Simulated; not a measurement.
# CaMgC2O6, PBE: a self-consistent calculation at fixed positions

Program: an electronic-structure code (development build), plane waves with its own PAW datasets. The cell is a slab in vacuum. It was generated, and needn't be a real material.

## Input

Lengths are in Å, energies in eV and positions fractional. Keys for the starting density, mixing and convergence are left out.

```yaml
crystal:
  lattice:
    - [5.952674, 0.0, 0.0]
    - [0.037451, 4.831373, 0.0]
    - [0.0, 0.0, 12.773518]
  atoms:
    - { symbol: Ca, position: [0.213818, 0.039682, 0.255726] }
    - { symbol: Mg, position: [0.722806, 0.544307, 0.257856] }
    - { symbol: C, position: [0.660412, 0.077121, 0.115788] }
    - { symbol: C, position: [0.108399, 0.560068, 0.105469] }
    - { symbol: O, position: [0.655095, 0.29837, 0.118037] }
    - { symbol: O, position: [0.572781, 0.913883, 0.186464] }
    - { symbol: O, position: [0.727101, 0.933226, 0.04156] }
    - { symbol: O, position: [0.107527, 0.32, 0.108291] }
    - { symbol: O, position: [0.184578, 0.672604, 0.0278] }
    - { symbol: O, position: [0.007757, 0.688901, 0.173913] }
kpoints:
  mp_grid: { grid: [3, 4, 1], shift: [0.5, 0.5, 0.0] }
magnetization:
  spin_polarized: false
scf:
  occupations: { method: fermi_dirac }
  lower_state_search: "off"
hamiltonian:
  pseudopotentials: { kind: paw }
  xc: pbe
basis:
  ecutwfc: 420
```

## Result

- Free energy: -7641.2202 eV per cell, -764.1220 eV per atom (its zero depends on the PAW datasets)
- Energy extrapolated to zero smearing: -7641.0912 eV per cell
- Valence electrons: 64
- k-points at the start of the run: 6
- Spin: not polarised

Electrons near each atom are the smooth valence density's integral over a sphere (radii in Å: Ca 1.40, Mg 1.40, C 1.06, O 0.95). The spheres may overlap, only waves up to 11 Å⁻¹ are summed, and the values aren't ionic charges.

| Atom | Electrons |
|---|---|
| Ca 1 | 8.38 |
| Mg 2 | 8.89 |
| C 3 | 7.19 |
| C 4 | 7.11 |
| O 5 | 6.32 |
| O 6 | 5.93 |
| O 7 | 5.87 |
| O 8 | 6.13 |
| O 9 | 5.90 |
| O 10 | 6.07 |

Long-wave Fourier components of the smooth valence density, as its integral over the cell times exp(-iG·r), in electrons:

| h k l | d, Å | Re | Im |
|---|---|---|---|
| 0 0 1 | 12.774 | 31.0 | -44.7 |
| 0 0 2 | 6.387 | -11.0 | -29.8 |
| 1 0 0 | 5.952 | 4.33 | 5.28 |
| 1 0 1 | 5.395 | 8.68 | 0.18 |
| 1 0 -1 | 5.395 | -1.09 | 3.76 |
| 0 1 0 | 4.831 | 0.22 | 4.98 |
| 0 1 1 | 4.519 | 2.27 | 2.40 |
| 0 1 -1 | 4.519 | -1.90 | 2.39 |
| 1 0 2 | 4.354 | 6.05 | -5.98 |
| 1 0 -2 | 4.354 | -1.47 | 0.05 |
| 0 0 3 | 4.258 | -8.29 | -2.11 |
| 0 1 2 | 3.853 | -1.56 | -0.06 |
| 0 1 -2 | 3.853 | 1.28 | -0.67 |
| 1 1 0 | 3.766 | -8.35 | 2.12 |

This state isn't known to be the ground state.
